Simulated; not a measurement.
# Cl2N2Ti2, r2SCAN with spin-orbit coupling: a self-consistent calculation at fixed positions

Program: an electronic-structure code (development build), plane waves with its own PAW datasets. The cell matches entry 1537490 of the Crystallography Open Database, at 1.032 times its volume per atom.

## Input

Lengths are in Å, energies in eV and positions fractional. Keys for the starting density, mixing and convergence are left out.

```yaml
crystal:
  lattice:
    - [3.977986, 0.0, 0.0]
    - [0.0, 3.291917, 0.0]
    - [0.0, 0.0, 7.884232]
  atoms:
    - { symbol: Cl, position: [0.0, 0.0, 0.33] }
    - { symbol: Cl, position: [0.5, 0.5, 0.67] }
    - { symbol: "N", position: [0.0, 0.0, 0.95] }
    - { symbol: "N", position: [0.5, 0.5, 0.05] }
    - { symbol: Ti, position: [0.0, 0.5, 0.1], spin: 1, spin_axis: [0.0, 0.0, 1.0] }
    - { symbol: Ti, position: [0.5, 0.0, 0.9], spin: 1, spin_axis: [0.0, 0.0, 1.0] }
kpoints:
  mp_grid: { grid: [5, 6, 3], shift: [0.5, 0.5, 0.0] }
magnetization:
  noncollinear: true
  spin_orbit: true
scf:
  occupations: { method: methfessel_paxton, width: 0.2626 }
hamiltonian:
  pseudopotentials: { kind: paw_fr }
  xc: r2scan
basis:
  ecutwfc: 500
```

## Result

- Free energy: -7953.9916 eV per cell, -1325.6653 eV per atom (its zero depends on the PAW datasets)
- Energy extrapolated to zero smearing: -7953.9916 eV per cell
- Valence electrons: 48
- k-points at the start of the run: 18
- Spin: spinor wavefunctions, with every site's spin moment under 0.01 μB

Electrons near each atom are the smooth valence density's integral over a sphere (radii in Å: Cl 1.28, N 1.02, Ti 1.40). The spheres may overlap, only waves up to 11 Å⁻¹ are summed, and the values aren't ionic charges.

| Atom | Electrons |
|---|---|
| Cl 1 | 6.25 |
| Cl 2 | 6.25 |
| N 3 | 5.01 |
| N 4 | 5.01 |
| Ti 5 | 11.43 |
| Ti 6 | 11.43 |

Long-wave Fourier components of the smooth valence density, as its integral over the cell times exp(-iG·r), in electrons:

| h k l | d, Å | Re | Im |
|---|---|---|---|
| 0 0 1 | 7.884 | 20.5 | 0.00 |
| 0 0 2 | 3.942 | 6.92 | 0.00 |
| 1 0 1 | 3.551 | 0.00 | -14.5 |
| 1 0 -1 | 3.551 | 0.00 | 14.5 |
| 0 1 1 | 3.038 | 0.00 | 4.29 |
| 0 1 -1 | 3.038 | 0.00 | -4.29 |
| 1 0 2 | 2.800 | 0.00 | -3.83 |
| 1 0 -2 | 2.800 | 0.00 | 3.83 |
| 0 0 3 | 2.628 | 5.43 | 0.00 |
| 1 1 0 | 2.536 | -1.16 | 0.00 |
| 1 -1 0 | 2.536 | -1.16 | 0.00 |
| 0 1 2 | 2.527 | 0.00 | 19.6 |
| 0 1 -2 | 2.527 | 0.00 | -19.6 |
| 1 1 1 | 2.414 | -6.46 | 0.00 |

This state isn't known to be the ground state.
